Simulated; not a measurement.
# Sn4Ru4Sm4, PBE: a self-consistent calculation at fixed positions

Program: an electronic-structure code (development build), plane waves with its own PAW datasets. The cell is a known structure type with other elements put in, then strained and with its atoms displaced. It was generated, and needn't be a real material.

## Input

Lengths are in Å, energies in eV and positions fractional. Keys for the starting density, mixing and convergence are left out.

```yaml
crystal:
  lattice:
    - [7.687173, -0.049955, 0.026582]
    - [-0.031168, 4.733451, -0.005017]
    - [0.028144, -0.008513, 8.090073]
  atoms:
    - { symbol: Sn, position: [0.326665, 0.260529, 0.360762] }
    - { symbol: Sn, position: [0.197786, 0.697025, 0.892775] }
    - { symbol: Sn, position: [0.779498, 0.252841, 0.108742] }
    - { symbol: Sn, position: [0.68215, 0.691913, 0.628201] }
    - { symbol: Ru, position: [0.203147, 0.240192, 0.05602] }
    - { symbol: Ru, position: [0.263117, 0.787895, 0.571407] }
    - { symbol: Ru, position: [0.664836, 0.231489, 0.412205] }
    - { symbol: Ru, position: [0.789732, 0.743865, 0.878942] }
    - { symbol: Sm, position: [0.99581, 0.373631, 0.718067] }
    - { symbol: Sm, position: [0.515078, 0.76285, 0.174315] }
    - { symbol: Sm, position: [0.501646, 0.281492, 0.802385] }
    - { symbol: Sm, position: [0.97022, 0.816679, 0.29341] }
kpoints:
  mp_grid: { grid: [3, 4, 3], shift: [0.5, 0.5, 0.0] }
magnetization:
  spin_polarized: false
scf:
  occupations: { method: fermi_dirac }
  lower_state_search: "off"
hamiltonian:
  pseudopotentials: { kind: paw }
  xc: pbe
basis:
  ecutwfc: 420
```

## Result

- Free energy: -80571.4736 eV per cell, -6714.2895 eV per atom (its zero depends on the PAW datasets)
- Energy extrapolated to zero smearing: -80569.9208 eV per cell
- Valence electrons: 184
- k-points at the start of the run: 18
- Spin: not polarised

Electrons near each atom are the smooth valence density's integral over a sphere (radii in Å: Sn 1.40, Ru 1.40, Sm 1.40). The spheres may overlap, only waves up to 11 Å⁻¹ are summed, and the values aren't ionic charges.

| Atom | Electrons |
|---|---|
| Sn 1 | 12.36 |
| Sn 2 | 12.55 |
| Sn 3 | 12.40 |
| Sn 4 | 12.73 |
| Ru 5 | 15.04 |
| Ru 6 | 14.88 |
| Ru 7 | 15.03 |
| Ru 8 | 15.33 |
| Sm 9 | 13.88 |
| Sm 10 | 13.70 |
| Sm 11 | 13.74 |
| Sm 12 | 13.65 |

Long-wave Fourier components of the smooth valence density, as its integral over the cell times exp(-iG·r), in electrons:

| h k l | d, Å | Re | Im |
|---|---|---|---|
| 0 0 1 | 8.090 | 6.05 | 4.19 |
| 1 0 0 | 7.686 | -5.73 | 3.45 |
| 1 0 1 | 5.592 | 8.45 | 4.51 |
| 1 0 -1 | 5.553 | 8.61 | -6.51 |
| 0 1 0 | 4.733 | -8.61 | 1.03 |
| 0 1 -1 | 4.089 | 10.3 | 16.0 |
| 0 1 1 | 4.082 | -16.7 | -22.1 |
| 1 -1 0 | 4.054 | 0.17 | -10.4 |
| 0 0 2 | 4.045 | -10.0 | 4.58 |
| 1 1 0 | 4.007 | -4.52 | 6.67 |
| 2 0 0 | 3.843 | -24.7 | -8.90 |
| 1 -1 1 | 3.632 | 13.5 | 4.48 |
| 1 -1 -1 | 3.617 | 8.07 | 17.8 |
| 1 1 1 | 3.593 | -7.31 | -11.9 |

This state isn't known to be the ground state.
